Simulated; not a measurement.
# NiNaH3Lu2Zn2, a composed functional: a self-consistent calculation at fixed positions

Program: an electronic-structure code (development build), plane waves with its own PAW datasets. The cell is a stack of two films. It was generated, and needn't be a real material.

## Input

Lengths are in Å, energies in eV and positions fractional. Keys for the starting density, mixing and convergence are left out.

```yaml
crystal:
  lattice:
    - [3.454942, -0.030896, -0.006646]
    - [0.030896, -3.455322, -0.00187]
    - [-0.020881, 0.005876, 11.029092]
  atoms:
    - { symbol: Ni, position: [0.964442, 0.962718, 0.078666] }
    - { symbol: Na, position: [0.506256, 0.482994, 0.229446] }
    - { symbol: H, position: [0.498208, 0.967543, 0.085996] }
    - { symbol: H, position: [0.965473, 0.87238, 0.216933] }
    - { symbol: H, position: [0.943406, 0.454856, 0.076096] }
    - { symbol: Lu, position: [0.913839, 0.640998, 0.428099] }
    - { symbol: Lu, position: [0.905672, 0.647208, 0.745819] }
    - { symbol: Zn, position: [0.34566, 0.154525, 0.568733] }
    - { symbol: Zn, position: [0.407158, 0.174655, 0.897887] }
kpoints:
  mp_grid: { grid: [5, 5, 2], shift: [0.0, 0.0, 0.5] }
magnetization:
  spin_polarized: false
scf:
  occupations: { method: fermi_dirac }
  lower_state_search: "off"
hamiltonian:
  pseudopotentials: { kind: paw }
  xc: { exchange: r2scan, correlation: pbesol }
basis:
  ecutwfc: 500
```

## Result

- Free energy: -43560.4639 eV per cell, -4840.0515 eV per atom (its zero depends on the PAW datasets)
- Energy extrapolated to zero smearing: -43560.4152 eV per cell
- Valence electrons: 104
- k-points at the start of the run: 25
- Spin: not polarised

Electrons near each atom are the smooth valence density's integral over a sphere (radii in Å: Ni 1.38, Na 1.40, H 0.66, Lu 1.40, Zn 1.40). The spheres may overlap, only waves up to 11 Å⁻¹ are summed, and the values aren't ionic charges.

| Atom | Electrons |
|---|---|
| Ni 1 | 17.89 |
| Na 2 | 8.46 |
| H 3 | 0.69 |
| H 4 | 0.71 |
| H 5 | 0.67 |
| Lu 6 | 22.88 |
| Lu 7 | 22.81 |
| Zn 8 | 11.37 |
| Zn 9 | 11.17 |

Long-wave Fourier components of the smooth valence density, as its integral over the cell times exp(-iG·r), in electrons:

| h k l | d, Å | Re | Im |
|---|---|---|---|
| 0 0 1 | 11.029 | -5.07 | 6.54 |
| 0 0 2 | 5.514 | 3.18 | 0.39 |
| 0 0 3 | 3.676 | -10.4 | -28.9 |
| 0 1 0 | 3.455 | -5.79 | 16.5 |
| 1 0 0 | 3.454 | 26.2 | 11.1 |
| 1 0 -1 | 3.300 | -6.23 | -3.99 |
| 0 1 -1 | 3.298 | 19.7 | -7.92 |
| 0 1 1 | 3.296 | 21.4 | -11.4 |
| 1 0 1 | 3.293 | -2.13 | -1.46 |
| 1 0 -2 | 2.933 | 7.27 | -6.39 |
| 0 1 -2 | 2.929 | 25.7 | 7.17 |
| 0 1 2 | 2.926 | 15.6 | -27.3 |
| 1 0 2 | 2.922 | -1.33 | -10.4 |
| 0 0 4 | 2.757 | 4.55 | 4.60 |

This state isn't known to be the ground state.
